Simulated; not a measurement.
# Mn2Fe4O8, r2SCAN: a self-consistent calculation at fixed positions

Program: an electronic-structure code (development build), plane waves with its own PAW datasets. The cell is a known structure type with other elements put in, at an estimated volume. It was generated, and needn't be a real material.

## Input

Lengths are in Å, energies in eV and positions fractional. Keys for the starting density, mixing and convergence are left out.

```yaml
crystal:
  lattice:
    - [0.0, 4.11834001, 4.11834001]
    - [4.11834001, 0.0, 4.11834001]
    - [4.11834001, 4.11834001, 0.0]
  atoms:
    - { symbol: Mn, position: [0.125, 0.125, 0.125] }
    - { symbol: Mn, position: [0.875, 0.875, 0.875] }
    - { symbol: Fe, position: [0.5, 0.5, 0.5] }
    - { symbol: Fe, position: [0.0, 0.5, 0.5] }
    - { symbol: Fe, position: [0.5, 0.5, 0.0] }
    - { symbol: Fe, position: [0.5, 0.0, 0.5] }
    - { symbol: O, position: [0.2648, 0.2648, 0.2648] }
    - { symbol: O, position: [0.2944, 0.7352, 0.7352] }
    - { symbol: O, position: [0.2648, 0.2648, 0.7056] }
    - { symbol: O, position: [0.7352, 0.2944, 0.7352] }
    - { symbol: O, position: [0.7056, 0.2648, 0.2648] }
    - { symbol: O, position: [0.7352, 0.7352, 0.7352] }
    - { symbol: O, position: [0.2648, 0.7056, 0.2648] }
    - { symbol: O, position: [0.7352, 0.7352, 0.2944] }
kpoints:
  mp_grid: { grid: [4, 4, 4], shift: [0.0, 0.0, 0.0] }
magnetization:
  spin_polarized: false
scf:
  occupations: { method: fermi_dirac }
  lower_state_search: "off"
hamiltonian:
  pseudopotentials: { kind: paw }
  xc: r2scan
basis:
  ecutwfc: 500
```

## Result

- Free energy: -30294.3749 eV per cell, -2163.8839 eV per atom (its zero depends on the PAW datasets)
- Energy extrapolated to zero smearing: -30294.1118 eV per cell
- Valence electrons: 142
- k-points at the start of the run: 8
- Spin: not polarised

Electrons near each atom are the smooth valence density's integral over a sphere (radii in Å: Mn 1.40, Fe 1.40, O 0.95). The spheres may overlap, only waves up to 11 Å⁻¹ are summed, and the values aren't ionic charges.

| Atom | Electrons |
|---|---|
| Mn 1 | 14.61 |
| Mn 2 | 14.61 |
| Fe 3 | 16.70 |
| Fe 4 | 16.70 |
| Fe 5 | 16.70 |
| Fe 6 | 16.70 |
| O 7 | 5.75 |
| O 8 | 5.75 |
| O 9 | 5.75 |
| O 10 | 5.75 |
| O 11 | 5.75 |
| O 12 | 5.75 |
| O 13 | 5.75 |
| O 14 | 5.75 |

Long-wave Fourier components of the smooth valence density, as its integral over the cell times exp(-iG·r), in electrons:

| h k l | d, Å | Re | Im |
|---|---|---|---|
| 0 0 1 | 4.755 | -15.5 | 0.00 |
| 0 1 0 | 4.755 | -15.5 | 0.00 |
| 1 0 0 | 4.755 | -15.5 | 0.00 |
| 1 1 1 | 4.755 | 15.5 | 0.00 |
| 0 1 -1 | 2.912 | 21.4 | 0.00 |
| 1 0 -1 | 2.912 | 21.4 | 0.00 |
| 1 1 2 | 2.912 | -21.4 | 0.00 |
| 1 2 1 | 2.912 | -21.4 | 0.00 |
| 1 -1 0 | 2.912 | 21.4 | 0.00 |
| 2 1 1 | 2.912 | -21.4 | 0.00 |
| 0 1 2 | 2.483 | -31.7 | 0.00 |
| 0 2 1 | 2.483 | -31.7 | 0.00 |
| 1 0 2 | 2.483 | -31.7 | 0.00 |
| 1 1 -1 | 2.483 | 31.7 | 0.00 |

This state isn't known to be the ground state.
